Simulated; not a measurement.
# Co2Si2Rh, r2SCAN: a self-consistent calculation at fixed positions

Program: an electronic-structure code (development build), plane waves with its own PAW datasets. The cell is a known structure type with other elements put in, then strained and with its atoms displaced. It was generated, and needn't be a real material.

## Input

Lengths are in Å, energies in eV and positions fractional. Keys for the starting density, mixing and convergence are left out.

```yaml
crystal:
  lattice:
    - [-0.01969, 3.917147, 0.010788]
    - [3.860111, -0.01969, 0.015904]
    - [1.901277, 1.935886, -4.5554]
  atoms:
    - { symbol: Co, position: [0.757974, 0.285829, 0.500855] }
    - { symbol: Co, position: [0.253378, 0.739094, 0.515469] }
    - { symbol: Si, position: [0.370143, 0.384261, 0.248297] }
    - { symbol: Si, position: [0.627707, 0.615261, 0.743267] }
    - { symbol: Rh, position: [0.986731, 0.990163, 0.008344] }
kpoints:
  mp_grid: { grid: [5, 5, 4], shift: [0.0, 0.5, 0.0] }
magnetization:
  spin_polarized: false
scf:
  occupations: { method: cold, width: 0.2758 }
  lower_state_search: "off"
hamiltonian:
  pseudopotentials: { kind: paw }
  xc: r2scan
basis:
  ecutwfc: 500
```

## Result

- Free energy: -17956.1597 eV per cell, -3591.2319 eV per atom (its zero depends on the PAW datasets)
- Energy extrapolated to zero smearing: -17956.1707 eV per cell
- Valence electrons: 59
- k-points at the start of the run: 51
- Spin: not polarised

Electrons near each atom are the smooth valence density's integral over a sphere (radii in Å: Co 1.39, Si 1.40, Rh 1.40). The spheres may overlap, only waves up to 11 Å⁻¹ are summed, and the values aren't ionic charges.

| Atom | Electrons |
|---|---|
| Co 1 | 17.21 |
| Co 2 | 17.17 |
| Si 3 | 3.78 |
| Si 4 | 4.08 |
| Rh 5 | 15.93 |

Long-wave Fourier components of the smooth valence density, as its integral over the cell times exp(-iG·r), in electrons:

| h k l | d, Å | Re | Im |
|---|---|---|---|
| 0 0 1 | 4.569 | -15.9 | 0.81 |
| 1 0 0 | 3.607 | 10.3 | 1.00 |
| 1 0 1 | 3.593 | 10.8 | 0.22 |
| 0 1 0 | 3.566 | 5.70 | 1.07 |
| 0 1 1 | 3.545 | 12.8 | -0.31 |
| 1 -1 0 | 2.763 | -12.4 | -0.81 |
| 1 1 1 | 2.735 | -12.2 | 4.96 |
| 1 0 -1 | 2.411 | 7.88 | 1.16 |
| 0 1 -1 | 2.401 | 13.4 | 0.88 |
| 1 0 2 | 2.398 | 7.51 | 0.10 |
| 0 1 2 | 2.381 | 7.91 | -0.10 |
| 1 -1 1 | 2.367 | 30.0 | -0.43 |
| 1 -1 -1 | 2.362 | 29.9 | 2.66 |
| 1 1 0 | 2.357 | 29.7 | -1.27 |

This state isn't known to be the ground state.
